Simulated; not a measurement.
# Si2OCr2, HSE06: a self-consistent calculation at fixed positions

Program: an electronic-structure code (development build), plane waves with its own PAW datasets. The cell is a known structure type with other elements put in, at an estimated volume. It was generated, and needn't be a real material.

## Input

Lengths are in Å, energies in eV and positions fractional. Keys for the starting density, mixing and convergence are left out.

```yaml
crystal:
  lattice:
    - [0.0, 3.624988, 0.0]
    - [3.624988, 0.0, 0.0]
    - [1.812494, 1.812494, -4.937562]
  atoms:
    - { symbol: Si, position: [0.3861, 0.3861, 0.2278], spin: 0.0 }
    - { symbol: Si, position: [0.6139, 0.6139, 0.7722], spin: 0.0 }
    - { symbol: O, position: [0.0, 0.0, 0.0], spin: 0.0 }
    - { symbol: Cr, position: [0.75, 0.25, 0.5], spin: 3.0 }
    - { symbol: Cr, position: [0.25, 0.75, 0.5], spin: 3.0 }
kpoints:
  mp_grid: { grid: [5, 5, 4], shift: [0, 0, 0] }
magnetization:
  spin_polarized: true
scf:
  occupations: { method: fermi_dirac, width: 0.0474 }
hamiltonian:
  pseudopotentials: { kind: paw }
  xc: hse06
basis:
  ecutwfc: 420
```

## Result

- Free energy: -8584.5631 eV per cell, -1716.9126 eV per atom (its zero depends on the PAW datasets)
- Energy extrapolated to zero smearing: -8584.5579 eV per cell
- Valence electrons: 42
- k-points at the start of the run: 33
- Spin: collinear
- Total spin moment of the cell: about 7.1 μB

Electrons near each atom are the smooth valence density's integral over a sphere (radii in Å: Si 1.40, O 0.95, Cr 1.40). The spheres may overlap, only waves up to 11 Å⁻¹ are summed, and the values aren't ionic charges. The spin moments are the program's own, from other spheres that don't overlap.

| Atom | Electrons | Spin moment, μB |
|---|---|---|
| Si 1 | 3.98 | -0.03 |
| Si 2 | 3.98 | -0.03 |
| O 3 | 5.33 | 0.78 |
| Cr 4 | 14.08 | 2.71 |
| Cr 5 | 14.08 | 2.71 |

Long-wave Fourier components of the smooth valence density, as its integral over the cell times exp(-iG·r), in electrons:

| h k l | d, Å | Re | Im |
|---|---|---|---|
| 0 0 1 | 4.938 | -17.7 | 0.00 |
| 0 1 0 | 3.403 | 2.55 | 0.00 |
| 0 1 1 | 3.403 | 2.55 | 0.00 |
| 1 0 0 | 3.403 | 2.55 | 0.00 |
| 1 0 1 | 3.403 | 2.55 | 0.00 |
| 1 1 1 | 2.563 | -11.5 | 0.00 |
| 1 -1 0 | 2.563 | -11.5 | 0.00 |
| 0 0 2 | 2.469 | 19.4 | 0.00 |
| 0 1 2 | 2.437 | 4.38 | 0.00 |
| 0 1 -1 | 2.437 | 4.38 | 0.00 |
| 1 0 2 | 2.437 | 4.38 | 0.00 |
| 1 0 -1 | 2.437 | 4.38 | 0.00 |
| 1 1 0 | 2.275 | 18.7 | 0.00 |
| 1 1 2 | 2.275 | 18.7 | 0.00 |

This state isn't known to be the ground state. A hybrid can settle in a wrong state on a partly filled d or f shell, so these values are doubtful.
